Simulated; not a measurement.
# LaAu5, r2SCAN: a self-consistent calculation at fixed positions

Program: an electronic-structure code (development build), plane waves with its own PAW datasets. The cell is a known structure type with other elements put in, then strained and with its atoms displaced. It was generated, and needn't be a real material.

## Input

Lengths are in Å, energies in eV and positions fractional. Keys for the starting density, mixing and convergence are left out.

```yaml
crystal:
  lattice:
    - [2.805383, 4.865212, 0.06883]
    - [-2.752871, 4.834894, -0.015244]
    - [0.068968, 0.025379, 4.415131]
  atoms:
    - { symbol: La, position: [0.997981, 0.955724, 0.014142] }
    - { symbol: Au, position: [0.420543, 0.273999, 0.910008] }
    - { symbol: Au, position: [0.630614, 0.684865, 0.06097] }
    - { symbol: Au, position: [0.405087, 0.586633, 0.505799] }
    - { symbol: Au, position: [0.539375, 0.997161, 0.512998] }
    - { symbol: Au, position: [0.930395, 0.529912, 0.535624] }
kpoints:
  mp_grid: { grid: [4, 4, 4], shift: [0.5, 0.5, 0.5] }
magnetization:
  spin_polarized: false
scf:
  occupations: { method: fermi_dirac, width: 0.133 }
  lower_state_search: "off"
hamiltonian:
  pseudopotentials: { kind: paw }
  xc: r2scan
basis:
  ecutwfc: 500
```

## Result

- Free energy: -72080.8598 eV per cell, -12013.4766 eV per atom (its zero depends on the PAW datasets)
- Energy extrapolated to zero smearing: -72080.7709 eV per cell
- Valence electrons: 106
- k-points at the start of the run: 32
- Spin: not polarised

Electrons near each atom are the smooth valence density's integral over a sphere (radii in Å: La 1.40, Au 1.40). The spheres may overlap, only waves up to 11 Å⁻¹ are summed, and the values aren't ionic charges.

| Atom | Electrons |
|---|---|
| La 1 | 8.19 |
| Au 2 | 18.43 |
| Au 3 | 18.23 |
| Au 4 | 18.17 |
| Au 5 | 18.57 |
| Au 6 | 18.11 |

Long-wave Fourier components of the smooth valence density, as its integral over the cell times exp(-iG·r), in electrons:

| h k l | d, Å | Re | Im |
|---|---|---|---|
| 1 1 0 | 4.850 | -19.6 | 2.97 |
| 1 0 0 | 4.843 | -31.2 | 5.69 |
| 0 1 0 | 4.799 | -14.9 | 12.1 |
| 0 0 1 | 4.413 | -11.5 | 6.96 |
| 1 0 1 | 3.316 | 4.16 | 0.42 |
| 0 1 -1 | 3.283 | -1.95 | -6.00 |
| 1 1 1 | 3.282 | -2.51 | -3.94 |
| 1 1 -1 | 3.246 | 17.6 | 4.11 |
| 0 1 1 | 3.215 | 18.4 | -9.15 |
| 1 0 -1 | 3.211 | -6.81 | 4.24 |
| 2 1 0 | 2.807 | 14.3 | -21.4 |
| 1 2 0 | 2.782 | 15.1 | 12.2 |
| 1 -1 0 | 2.778 | 5.12 | 0.43 |
| 2 2 0 | 2.425 | 14.5 | 3.58 |

This state isn't known to be the ground state.
